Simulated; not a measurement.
# ZnSr2N2, r2SCAN: a self-consistent calculation at fixed positions

Program: an electronic-structure code (development build), plane waves with its own PAW datasets. The cell is a known structure type with other elements put in, at an estimated volume. It was generated, and needn't be a real material.

## Input

Lengths are in Å, energies in eV and positions fractional. Keys for the starting density, mixing and convergence are left out.

```yaml
crystal:
  lattice:
    - [0.0, 3.776991, 0.0]
    - [3.776991, 0.0, 0.0]
    - [1.888495, 1.888495, -6.670892]
  atoms:
    - { symbol: Zn, position: [0.0, 0.0, 0.0] }
    - { symbol: Sr, position: [0.336, 0.336, 0.328] }
    - { symbol: Sr, position: [0.664, 0.664, 0.672] }
    - { symbol: "N", position: [0.1455, 0.1455, 0.709] }
    - { symbol: "N", position: [0.8545, 0.8545, 0.291] }
kpoints:
  mp_grid: { grid: [5, 5, 3], shift: [0.5, 0.5, 0.0] }
magnetization:
  spin_polarized: false
scf:
  occupations: { method: fermi_dirac }
  lower_state_search: "off"
hamiltonian:
  pseudopotentials: { kind: paw }
  xc: r2scan
basis:
  ecutwfc: 500
```

## Result

- Free energy: -11208.8887 eV per cell, -2241.7777 eV per atom (its zero depends on the PAW datasets)
- Energy extrapolated to zero smearing: -11208.8882 eV per cell
- Valence electrons: 42
- k-points at the start of the run: 24
- Spin: not polarised

Electrons near each atom are the smooth valence density's integral over a sphere (radii in Å: Zn 1.40, Sr 1.40, N 1.02). The spheres may overlap, only waves up to 11 Å⁻¹ are summed, and the values aren't ionic charges.

| Atom | Electrons |
|---|---|
| Zn 1 | 11.63 |
| Sr 2 | 8.12 |
| Sr 3 | 8.12 |
| N 4 | 4.75 |
| N 5 | 4.75 |

Long-wave Fourier components of the smooth valence density, as its integral over the cell times exp(-iG·r), in electrons:

| h k l | d, Å | Re | Im |
|---|---|---|---|
| 0 0 1 | 6.671 | 0.70 | 0.00 |
| 0 1 0 | 3.634 | 8.39 | 0.00 |
| 0 1 1 | 3.634 | 8.39 | 0.00 |
| 1 0 0 | 3.634 | 8.39 | 0.00 |
| 1 0 1 | 3.634 | 8.39 | 0.00 |
| 0 0 2 | 3.335 | -4.01 | 0.00 |
| 0 1 2 | 2.879 | 10.9 | 0.00 |
| 0 1 -1 | 2.879 | 10.9 | 0.00 |
| 1 0 2 | 2.879 | 10.9 | 0.00 |
| 1 0 -1 | 2.879 | 10.9 | 0.00 |
| 1 1 1 | 2.671 | 22.1 | 0.00 |
| 1 -1 0 | 2.671 | 22.1 | 0.00 |
| 1 1 0 | 2.479 | 2.57 | 0.00 |
| 1 -1 1 | 2.479 | 2.57 | 0.00 |

This state isn't known to be the ground state.
